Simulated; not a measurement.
# Pb3Y, r2SCAN: a self-consistent calculation at fixed positions

Program: an electronic-structure code (development build), plane waves with its own PAW datasets. The cell is a known structure type with other elements put in, then strained and with its atoms displaced. It was generated, and needn't be a real material.

## Input

Lengths are in Å, energies in eV and positions fractional. Keys for the starting density, mixing and convergence are left out.

```yaml
crystal:
  lattice:
    - [4.684016, -0.07017, -0.014911]
    - [-0.07017, 4.675437, -0.021829]
    - [-0.014911, -0.021829, 4.827569]
  atoms:
    - { symbol: Pb, position: [0.018379, 0.52045, 0.537486] }
    - { symbol: Pb, position: [0.490089, 0.983147, 0.494822] }
    - { symbol: Pb, position: [0.5109, 0.47734, 0.998912] }
    - { symbol: "Y", position: [0.99784, 0.009781, 0.992966] }
kpoints:
  mp_grid: { grid: [4, 4, 4], shift: [0.5, 0.5, 0.5] }
magnetization:
  spin_polarized: false
scf:
  occupations: { method: cold, width: 0.0231 }
  lower_state_search: "off"
hamiltonian:
  pseudopotentials: { kind: paw }
  xc: r2scan
basis:
  ecutwfc: 500
```

## Result

- Free energy: -39623.4739 eV per cell, -9905.8685 eV per atom (its zero depends on the PAW datasets)
- Energy extrapolated to zero smearing: -39623.4740 eV per cell
- Valence electrons: 53
- k-points at the start of the run: 32
- Spin: not polarised

Electrons near each atom are the smooth valence density's integral over a sphere (radii in Å: Pb 1.40, Y 1.40). The spheres may overlap, only waves up to 11 Å⁻¹ are summed, and the values aren't ionic charges.

| Atom | Electrons |
|---|---|
| Pb 1 | 12.15 |
| Pb 2 | 12.13 |
| Pb 3 | 12.16 |
| Y 4 | 8.84 |

Long-wave Fourier components of the smooth valence density, as its integral over the cell times exp(-iG·r), in electrons:

| h k l | d, Å | Re | Im |
|---|---|---|---|
| 0 0 1 | 4.827 | -2.57 | 2.57 |
| 1 0 0 | 4.682 | -2.88 | -1.04 |
| 0 1 0 | 4.674 | -2.75 | 0.48 |
| 0 1 -1 | 3.374 | -2.57 | -1.50 |
| 1 0 -1 | 3.372 | -2.51 | -0.33 |
| 1 -1 0 | 3.359 | -2.73 | -1.05 |
| 1 0 1 | 3.350 | -2.12 | 4.53 |
| 0 1 1 | 3.342 | -2.96 | -5.43 |
| 1 1 0 | 3.259 | -2.26 | 0.93 |
| 1 -1 1 | 2.760 | 24.8 | -2.39 |
| 1 -1 -1 | 2.754 | 24.7 | -0.18 |
| 1 1 -1 | 2.715 | 24.5 | 0.86 |
| 1 1 1 | 2.688 | 23.4 | -1.21 |
| 0 0 2 | 2.414 | 20.4 | -1.79 |

This state isn't known to be the ground state.
